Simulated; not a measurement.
# Sb3CuHf2, HSE06: a self-consistent calculation at fixed positions

Program: an electronic-structure code (development build), plane waves with its own PAW datasets. The cell matches entry 1526691 of the Crystallography Open Database, at 1.018 times its volume per atom.

## Input

Lengths are in Å, energies in eV and positions fractional. Keys for the starting density, mixing and convergence are left out.

```yaml
crystal:
  lattice:
    - [3.945464, 0.0, 0.0]
    - [0.0, 3.945464, 0.0]
    - [0.0, 0.0, 8.647001]
  atoms:
    - { symbol: Sb, position: [0.5, 0.5, 0.0] }
    - { symbol: Cu, position: [0.0, 0.0, 0.0], spin: 1.0 }
    - { symbol: Hf, position: [0.0, 0.5, 0.734] }
    - { symbol: Hf, position: [0.5, 0.0, 0.266] }
    - { symbol: Sb, position: [0.0, 0.5, 0.382] }
    - { symbol: Sb, position: [0.5, 0.0, 0.618] }
kpoints:
  mp_grid: { grid: [3, 3, 1], shift: [0, 0, 0] }
magnetization:
  spin_polarized: true
scf:
  occupations: { method: fermi_dirac }
hamiltonian:
  pseudopotentials: { kind: paw }
  xc: hse06
basis:
  ecutwfc: 420
```

## Result

The hybrid ran on the mesh above. Its free energy and density were then corrected to a 5×5×2 mesh, by adding the change that a PBE run showed between the two meshes.

- Free energy: -57536.3233 eV per cell, -9589.3872 eV per atom (its zero depends on the PAW datasets)
- Valence electrons: 116
- k-points at the start of the run: 3
- Spin: collinear
- Total spin moment of the cell: about 0.6 μB

Electrons near each atom are the smooth valence density's integral over a sphere (radii in Å: Sb 1.40, Cu 1.40, Hf 1.40). The spheres may overlap, only waves up to 11 Å⁻¹ are summed, and the values aren't ionic charges. The spin moments are the program's own, from other spheres that don't overlap.

| Atom | Electrons | Spin moment, μB |
|---|---|---|
| Sb 1 | 13.21 | 0.09 |
| Cu 2 | 18.48 | 0.12 |
| Hf 3 | 23.82 | 0.08 |
| Hf 4 | 23.82 | 0.08 |
| Sb 5 | 13.24 | -0.01 |
| Sb 6 | 13.24 | -0.01 |

Long-wave Fourier components of the smooth valence density, as its integral over the cell times exp(-iG·r), in electrons:

| h k l | d, Å | Re | Im |
|---|---|---|---|
| 0 0 1 | 8.647 | 6.77 | 0.00 |
| 0 0 2 | 4.324 | -11.1 | 0.00 |
| 0 1 0 | 3.946 | 5.33 | 0.00 |
| 1 0 0 | 3.946 | 5.33 | 0.00 |
| 0 1 1 | 3.590 | 5.51 | -24.4 |
| 0 1 -1 | 3.590 | 5.51 | 24.4 |
| 1 0 1 | 3.590 | 5.51 | 24.4 |
| 1 0 -1 | 3.590 | 5.51 | -24.4 |
| 0 1 2 | 2.914 | 5.78 | -10.5 |
| 0 1 -2 | 2.914 | 5.78 | 10.5 |
| 1 0 2 | 2.914 | 5.78 | 10.5 |
| 1 0 -2 | 2.914 | 5.78 | -10.5 |
| 0 0 3 | 2.882 | 43.4 | 0.00 |
| 1 1 0 | 2.790 | -27.1 | 0.00 |

This state isn't known to be the ground state.
